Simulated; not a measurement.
# Br2Rb2F8, PBE with spin-orbit coupling: a self-consistent calculation at fixed positions

Program: an electronic-structure code (development build), plane waves with its own PAW datasets. The cell is strained, with displaced atoms. It was generated, and needn't be a real material.

## Input

Lengths are in Å, energies in eV and positions fractional. Keys for the starting density, mixing and convergence are left out.

```yaml
crystal:
  lattice:
    - [0.001429, 6.195278, -6.0e-06]
    - [6.196693, 0.001429, 0.000395]
    - [3.098701, 3.098359, -5.632373]
  atoms:
    - { symbol: Br, position: [0.51293, 0.009219, 0.979596] }
    - { symbol: Br, position: [0.99407, 0.503963, 0.998813] }
    - { symbol: Rb, position: [0.256046, 0.250227, 0.490646] }
    - { symbol: Rb, position: [0.753729, 0.757305, 0.499254] }
    - { symbol: F, position: [0.757048, 0.265933, 0.770247] }
    - { symbol: F, position: [0.269365, 0.435254, 0.783914] }
    - { symbol: F, position: [0.465006, 0.962163, 0.779393] }
    - { symbol: F, position: [0.97541, 0.779793, 0.752953] }
    - { symbol: F, position: [0.748114, 0.553092, 0.241154] }
    - { symbol: F, position: [0.236427, 0.740702, 0.251749] }
    - { symbol: F, position: [0.025046, 0.248709, 0.223273] }
    - { symbol: F, position: [0.512947, 0.017085, 0.243478] }
kpoints:
  mp_grid: { grid: [4, 4, 3], shift: [0.0, 0.0, 0.5] }
magnetization:
  noncollinear: true
  spin_orbit: true
scf:
  occupations: { method: cold, width: 0.011 }
hamiltonian:
  pseudopotentials: { kind: paw_fr }
  xc: pbe
basis:
  ecutwfc: 420
```

## Result

- Free energy: -18566.1051 eV per cell, -1547.1754 eV per atom (its zero depends on the PAW datasets)
- Energy extrapolated to zero smearing: -18566.1051 eV per cell
- Valence electrons: 88
- k-points at the start of the run: 26
- Spin: spinor wavefunctions, with every site's spin moment under 0.01 μB

Electrons near each atom are the smooth valence density's integral over a sphere (radii in Å: Br 1.40, Rb 1.40, F 0.96). The spheres may overlap, only waves up to 11 Å⁻¹ are summed, and the values aren't ionic charges.

| Atom | Electrons |
|---|---|
| Br 1 | 7.48 |
| Br 2 | 6.91 |
| Rb 3 | 7.48 |
| Rb 4 | 7.49 |
| F 5 | 6.77 |
| F 6 | 6.67 |
| F 7 | 6.79 |
| F 8 | 6.70 |
| F 9 | 6.69 |
| F 10 | 6.69 |
| F 11 | 6.74 |
| F 12 | 6.71 |

Long-wave Fourier components of the smooth valence density, as its integral over the cell times exp(-iG·r), in electrons:

| h k l | d, Å | Re | Im |
|---|---|---|---|
| 0 0 1 | 5.633 | 1.54 | -0.09 |
| 0 1 0 | 5.430 | 1.21 | 0.28 |
| 0 1 1 | 5.429 | 1.71 | -0.78 |
| 1 0 1 | 5.428 | -0.86 | -1.04 |
| 1 0 0 | 5.428 | -0.11 | -0.38 |
| 1 1 1 | 4.382 | -16.2 | 1.10 |
| 1 -1 0 | 4.380 | -13.1 | -1.07 |
| 1 1 0 | 3.459 | -19.8 | -0.32 |
| 1 1 2 | 3.459 | -16.9 | 0.68 |
| 1 -1 1 | 3.458 | -16.7 | 2.99 |
| 1 -1 -1 | 3.458 | -17.9 | 0.02 |
| 0 1 -1 | 3.212 | -2.41 | -2.97 |
| 0 1 2 | 3.211 | -0.43 | -0.48 |
| 1 0 2 | 3.211 | 2.16 | -3.32 |

This state isn't known to be the ground state.
